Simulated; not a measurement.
# La2Ge4Si2Li, PBE: a self-consistent calculation at fixed positions

Program: an electronic-structure code (development build), plane waves with its own PAW datasets. The cell is strained, with displaced atoms. It was generated, and needn't be a real material.

## Input

Lengths are in Å, energies in eV and positions fractional. Keys for the starting density, mixing and convergence are left out.

```yaml
crystal:
  lattice:
    - [4.297038, 0.039943, 0.016621]
    - [2.047041, -10.648977, -0.085532]
    - [-0.01752, -0.038935, -4.374852]
  atoms:
    - { symbol: La, position: [0.158999, 0.663145, 0.005463] }
    - { symbol: La, position: [0.823503, 0.328321, 0.001198] }
    - { symbol: Ge, position: [0.062248, 0.899611, 0.513842] }
    - { symbol: Ge, position: [0.945712, 0.107354, 0.466423] }
    - { symbol: Ge, position: [0.430075, 0.125767, 0.986505] }
    - { symbol: Ge, position: [0.559343, 0.88073, 0.002998] }
    - { symbol: Si, position: [0.287799, 0.426013, 0.50301] }
    - { symbol: Si, position: [0.699186, 0.575081, 0.493547] }
    - { symbol: Li, position: [0.987993, 0.005476, 0.994752] }
kpoints:
  mp_grid: { grid: [4, 2, 4], shift: [0.5, 0.5, 0.5] }
magnetization:
  spin_polarized: false
scf:
  occupations: { method: fermi_dirac }
  lower_state_search: "off"
hamiltonian:
  pseudopotentials: { kind: paw }
  xc: pbe
basis:
  ecutwfc: 420
```

## Result

- Free energy: -31159.2204 eV per cell, -3462.1356 eV per atom (its zero depends on the PAW datasets)
- Energy extrapolated to zero smearing: -31159.1689 eV per cell
- Valence electrons: 89
- k-points at the start of the run: 16
- Spin: not polarised

Electrons near each atom are the smooth valence density's integral over a sphere (radii in Å: La 1.40, Ge 1.40, Si 1.40, Li 1.40). The spheres may overlap, only waves up to 11 Å⁻¹ are summed, and the values aren't ionic charges.

| Atom | Electrons |
|---|---|
| La 1 | 8.21 |
| La 2 | 8.22 |
| Ge 3 | 13.01 |
| Ge 4 | 13.05 |
| Ge 5 | 12.85 |
| Ge 6 | 12.81 |
| Si 7 | 3.10 |
| Si 8 | 3.10 |
| Li 9 | 3.57 |

Long-wave Fourier components of the smooth valence density, as its integral over the cell times exp(-iG·r), in electrons:

| h k l | d, Å | Re | Im |
|---|---|---|---|
| 0 1 0 | 10.666 | 27.3 | -1.21 |
| 0 2 0 | 5.333 | 5.00 | -0.92 |
| 0 0 1 | 4.374 | 11.2 | -0.91 |
| 1 0 0 | 4.227 | 7.65 | -0.74 |
| 1 1 0 | 4.197 | 8.37 | -0.71 |
| 0 1 1 | 4.072 | -2.74 | -0.61 |
| 0 1 -1 | 4.022 | -0.68 | -0.02 |
| 1 -1 0 | 3.708 | -3.19 | -0.42 |
| 1 2 0 | 3.647 | -2.69 | -1.88 |
| 0 3 0 | 3.555 | -10.4 | 2.02 |
| 0 2 1 | 3.412 | -11.4 | -0.41 |
| 0 2 -1 | 3.353 | -7.02 | -0.25 |
| 1 0 -1 | 3.057 | -30.7 | 2.08 |
| 1 -2 0 | 3.056 | 8.90 | 0.65 |

This state isn't known to be the ground state.
